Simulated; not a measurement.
# ZrTe, a composed functional: a self-consistent calculation at fixed positions

Program: an electronic-structure code (development build), plane waves with its own PAW datasets. The cell is a known structure type with other elements put in, at an estimated volume. It was generated, and needn't be a real material.

## Input

Lengths are in Å, energies in eV and positions fractional. Keys for the starting density, mixing and convergence are left out.

```yaml
crystal:
  lattice:
    - [0.0, 2.894563, 2.894563]
    - [2.894563, 0.0, 2.894563]
    - [2.894563, 2.894563, 0.0]
  atoms:
    - { symbol: Zr, position: [0.0, 0.0, 0.0] }
    - { symbol: Te, position: [0.5, 0.5, 0.5] }
kpoints:
  mp_grid: { grid: [5, 5, 5], shift: [0.0, 0.0, 0.0] }
magnetization:
  spin_polarized: false
scf:
  occupations: { method: fermi_dirac }
  lower_state_search: "off"
hamiltonian:
  pseudopotentials: { kind: paw }
  xc: { exchange: r2scan, correlation: pbe }
basis:
  ecutwfc: 500
```

## Result

- Free energy: -11190.3245 eV per cell, -5595.1622 eV per atom (its zero depends on the PAW datasets)
- Energy extrapolated to zero smearing: -11190.3081 eV per cell
- Valence electrons: 28
- k-points at the start of the run: 10
- Spin: not polarised

Electrons near each atom are the smooth valence density's integral over a sphere (radii in Å: Zr 1.40, Te 1.40). The spheres may overlap, only waves up to 11 Å⁻¹ are summed, and the values aren't ionic charges.

| Atom | Electrons |
|---|---|
| Zr 1 | 10.05 |
| Te 2 | 14.42 |

Long-wave Fourier components of the smooth valence density, as the integral over the cell of the density times exp(-iG·r), in electrons:

| h k l | d, Å | Re | Im |
|---|---|---|---|
| 1 1 1 | 3.342 | -3.66 | 0.00 |
| 0 0 1 | 3.342 | -3.66 | 0.00 |
| 0 1 0 | 3.342 | -3.66 | 0.00 |
| 1 0 0 | 3.342 | -3.66 | 0.00 |
| 0 1 1 | 2.895 | 14.7 | 0.00 |
| 1 0 1 | 2.895 | 14.7 | 0.00 |
| 1 1 0 | 2.895 | 14.7 | 0.00 |
| 1 1 2 | 2.047 | 9.46 | 0.00 |
| 1 -1 0 | 2.047 | 9.46 | 0.00 |
| 0 1 -1 | 2.047 | 9.46 | 0.00 |
| 1 0 -1 | 2.047 | 9.46 | 0.00 |
| 1 2 1 | 2.047 | 9.46 | 0.00 |
| 2 1 1 | 2.047 | 9.46 | 0.00 |
| 1 -1 1 | 1.746 | -2.54 | 0.00 |

This state isn't known to be the ground state.
